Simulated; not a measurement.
# O6PdSr2Mo, r2SCAN: a self-consistent calculation at fixed positions

Program: an electronic-structure code (development build), plane waves with its own PAW datasets. The cell is a known structure type with other elements put in, then strained and with its atoms displaced. It was generated, and needn't be a real material.

## Input

Lengths are in Å, energies in eV and positions fractional. Keys for the starting density, mixing and convergence are left out.

```yaml
crystal:
  lattice:
    - [0.018828, 3.977326, 4.073685]
    - [4.104298, 0.022571, 4.069942]
    - [4.138855, 4.00814, -0.011986]
  atoms:
    - { symbol: O, position: [0.764221, 0.249381, 0.272308] }
    - { symbol: O, position: [0.237108, 0.757169, 0.263363] }
    - { symbol: O, position: [0.256008, 0.74319, 0.733485] }
    - { symbol: O, position: [0.744456, 0.269356, 0.734007] }
    - { symbol: O, position: [0.274935, 0.257023, 0.782276] }
    - { symbol: O, position: [0.729073, 0.7672, 0.232771] }
    - { symbol: Pd, position: [0.505101, 0.517613, 0.467057] }
    - { symbol: Sr, position: [0.242118, 0.24779, 0.250754] }
    - { symbol: Sr, position: [0.748628, 0.77618, 0.758552] }
    - { symbol: Mo, position: [0.045997, 0.977008, 0.990816] }
kpoints:
  mp_grid: { grid: [4, 4, 4], shift: [0.5, 0.0, 0.5] }
magnetization:
  spin_polarized: false
scf:
  occupations: { method: fermi_dirac }
  lower_state_search: "off"
hamiltonian:
  pseudopotentials: { kind: paw }
  xc: r2scan
basis:
  ecutwfc: 500
```

## Result

- Free energy: -22478.5040 eV per cell, -2247.8504 eV per atom (its zero depends on the PAW datasets)
- Energy extrapolated to zero smearing: -22478.4033 eV per cell
- Valence electrons: 88
- k-points at the start of the run: 32
- Spin: not polarised

Electrons near each atom are the smooth valence density's integral over a sphere (radii in Å: O 0.95, Pd 1.40, Sr 1.40, Mo 1.40). The spheres may overlap, only waves up to 11 Å⁻¹ are summed, and the values aren't ionic charges.

| Atom | Electrons |
|---|---|
| O 1 | 5.69 |
| O 2 | 5.82 |
| O 3 | 5.68 |
| O 4 | 5.64 |
| O 5 | 5.67 |
| O 6 | 5.70 |
| Pd 7 | 18.17 |
| Sr 8 | 8.00 |
| Sr 9 | 7.99 |
| Mo 10 | 12.77 |

Long-wave Fourier components of the smooth valence density, as its integral over the cell times exp(-iG·r), in electrons:

| h k l | d, Å | Re | Im |
|---|---|---|---|
| 0 0 1 | 4.713 | -4.16 | -2.43 |
| 1 1 1 | 4.695 | -11.0 | -1.13 |
| 1 0 0 | 4.665 | -5.35 | -2.30 |
| 0 1 0 | 4.660 | -3.24 | 2.86 |
| 0 1 1 | 4.112 | 21.2 | 2.46 |
| 1 1 0 | 4.078 | 21.2 | -2.55 |
| 1 0 1 | 3.981 | 20.3 | -1.93 |
| 1 0 -1 | 2.901 | 17.6 | -4.12 |
| 1 2 1 | 2.890 | 18.5 | -0.13 |
| 1 1 2 | 2.879 | 17.3 | 1.14 |
| 0 1 -1 | 2.852 | 17.7 | -1.81 |
| 2 1 1 | 2.846 | 18.0 | -2.89 |
| 1 -1 0 | 2.841 | 17.2 | -1.16 |
| 0 1 2 | 2.482 | -1.35 | -1.52 |

This state isn't known to be the ground state.
